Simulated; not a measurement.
# F6NaBiCs2, PBE: a self-consistent calculation at fixed positions

Program: an electronic-structure code (development build), plane waves with its own PAW datasets. The cell is strained, with displaced atoms. It was generated, and needn't be a real material.

## Input

Lengths are in Å, energies in eV and positions fractional. Keys for the starting density, mixing and convergence are left out.

```yaml
crystal:
  lattice:
    - [0.001354, 4.718497, 4.744152]
    - [4.728528, 0.003609, 4.741897]
    - [4.736884, 4.724598, -0.004747]
  atoms:
    - { symbol: F, position: [0.7712, 0.222536, 0.237455] }
    - { symbol: F, position: [0.234588, 0.756668, 0.238279] }
    - { symbol: F, position: [0.261474, 0.754514, 0.755945] }
    - { symbol: F, position: [0.768709, 0.241827, 0.761678] }
    - { symbol: F, position: [0.239673, 0.238812, 0.765458] }
    - { symbol: F, position: [0.760761, 0.742138, 0.241752] }
    - { symbol: Na, position: [0.495052, 0.505104, 0.50092] }
    - { symbol: Bi, position: [0.993113, 0.001938, 0.991068] }
    - { symbol: Cs, position: [0.251925, 0.22498, 0.256183] }
    - { symbol: Cs, position: [0.7651, 0.739359, 0.742436] }
kpoints:
  mp_grid: { grid: [4, 4, 4], shift: [0.0, 0.5, 0.0] }
magnetization:
  spin_polarized: false
scf:
  occupations: { method: fermi_dirac }
  lower_state_search: "off"
hamiltonian:
  pseudopotentials: { kind: paw }
  xc: pbe
basis:
  ecutwfc: 420
```

## Result

- Free energy: -30084.4650 eV per cell, -3008.4465 eV per atom (its zero depends on the PAW datasets)
- Energy extrapolated to zero smearing: -30084.4650 eV per cell
- Valence electrons: 84
- k-points at the start of the run: 32
- Spin: not polarised

Electrons near each atom are the smooth valence density's integral over a sphere (radii in Å: F 0.96, Na 1.40, Bi 1.40, Cs 1.40). The spheres may overlap, only waves up to 11 Å⁻¹ are summed, and the values aren't ionic charges.

| Atom | Electrons |
|---|---|
| F 1 | 6.68 |
| F 2 | 6.67 |
| F 3 | 6.68 |
| F 4 | 6.70 |
| F 5 | 6.67 |
| F 6 | 6.67 |
| Na 7 | 8.22 |
| Bi 8 | 12.65 |
| Cs 9 | 6.68 |
| Cs 10 | 6.68 |

Long-wave Fourier components of the smooth valence density, as its integral over the cell times exp(-iG·r), in electrons:

| h k l | d, Å | Re | Im |
|---|---|---|---|
| 0 0 1 | 5.472 | 5.98 | 0.65 |
| 1 1 1 | 5.465 | 6.72 | 0.99 |
| 1 0 0 | 5.462 | 7.00 | 0.12 |
| 0 1 0 | 5.459 | 6.42 | 0.36 |
| 1 1 0 | 4.745 | 20.5 | -1.55 |
| 0 1 1 | 4.732 | 20.7 | -1.73 |
| 1 0 1 | 4.720 | 20.6 | 0.56 |
| 1 0 -1 | 3.353 | 11.4 | 0.79 |
| 1 2 1 | 3.348 | 11.4 | -0.18 |
| 0 1 -1 | 3.347 | 11.3 | -0.40 |
| 2 1 1 | 3.345 | 11.4 | -0.17 |
| 1 1 2 | 3.345 | 11.5 | 1.73 |
| 1 -1 0 | 3.338 | 11.4 | 1.18 |
| 1 1 -1 | 2.861 | 0.05 | -0.30 |

This state isn't known to be the ground state.
